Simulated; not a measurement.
# Bi4Ag2, PBE0: a self-consistent calculation at fixed positions

Program: an electronic-structure code (development build), plane waves with its own PAW datasets. The cell is a known structure type with other elements put in, then strained and with its atoms displaced. It was generated, and needn't be a real material.

## Input

Lengths are in Å, energies in eV and positions fractional. Keys for the starting density, mixing and convergence are left out.

```yaml
crystal:
  lattice:
    - [4.29363, 0.057228, -0.030017]
    - [0.057228, 4.270883, -0.013429]
    - [-0.061419, -0.027478, 8.836727]
  atoms:
    - { symbol: Bi, position: [0.992748, 0.009851, 0.014354] }
    - { symbol: Bi, position: [0.505364, 0.488749, 0.998033] }
    - { symbol: Bi, position: [0.512784, 0.004743, 0.640629] }
    - { symbol: Bi, position: [0.978677, 0.503301, 0.355756] }
    - { symbol: Ag, position: [0.493019, 0.003887, 0.279787] }
    - { symbol: Ag, position: [0.00271, 0.50952, 0.724526] }
kpoints:
  mp_grid: { grid: [3, 3, 1], shift: [0, 0, 0] }
magnetization:
  spin_polarized: false
scf:
  occupations: { method: fermi_dirac, width: 0.063 }
hamiltonian:
  pseudopotentials: { kind: paw }
  xc: pbe0
basis:
  ecutwfc: 420
```

## Result

The hybrid ran on the mesh above. Its free energy and density were then corrected to a 4×4×2 mesh, by adding the change that a PBE run showed between the two meshes.

- Free energy: -64773.4792 eV per cell, -10795.5799 eV per atom (its zero depends on the PAW datasets)
- Valence electrons: 98
- k-points at the start of the run: 5
- Spin: not polarised

Electrons near each atom are the smooth valence density's integral over a sphere (radii in Å: Bi 1.40, Ag 1.40). The spheres may overlap, only waves up to 11 Å⁻¹ are summed, and the values aren't ionic charges.

| Atom | Electrons |
|---|---|
| Bi 1 | 12.88 |
| Bi 2 | 12.88 |
| Bi 3 | 12.68 |
| Bi 4 | 12.69 |
| Ag 5 | 18.01 |
| Ag 6 | 17.98 |

Long-wave Fourier components of the smooth valence density, as its integral over the cell times exp(-iG·r), in electrons:

| h k l | d, Å | Re | Im |
|---|---|---|---|
| 0 0 1 | 8.836 | 3.96 | -1.17 |
| 0 0 2 | 4.418 | -12.5 | -0.99 |
| 1 0 0 | 4.292 | -0.05 | 2.18 |
| 0 1 0 | 4.270 | 0.03 | -0.95 |
| 1 0 -1 | 3.882 | 0.48 | -13.0 |
| 0 1 -1 | 3.853 | 0.27 | 13.2 |
| 1 0 1 | 3.840 | 0.63 | 12.2 |
| 0 1 1 | 3.835 | -1.48 | -15.8 |
| 1 0 -2 | 3.100 | -0.52 | -4.29 |
| 0 1 -2 | 3.079 | 0.57 | 7.11 |
| 1 1 0 | 3.068 | -25.5 | 0.88 |
| 0 1 2 | 3.061 | 0.34 | -10.1 |
| 1 0 2 | 3.058 | -0.94 | 6.11 |
| 1 -1 0 | 2.987 | -25.0 | -2.18 |

This state isn't known to be the ground state.
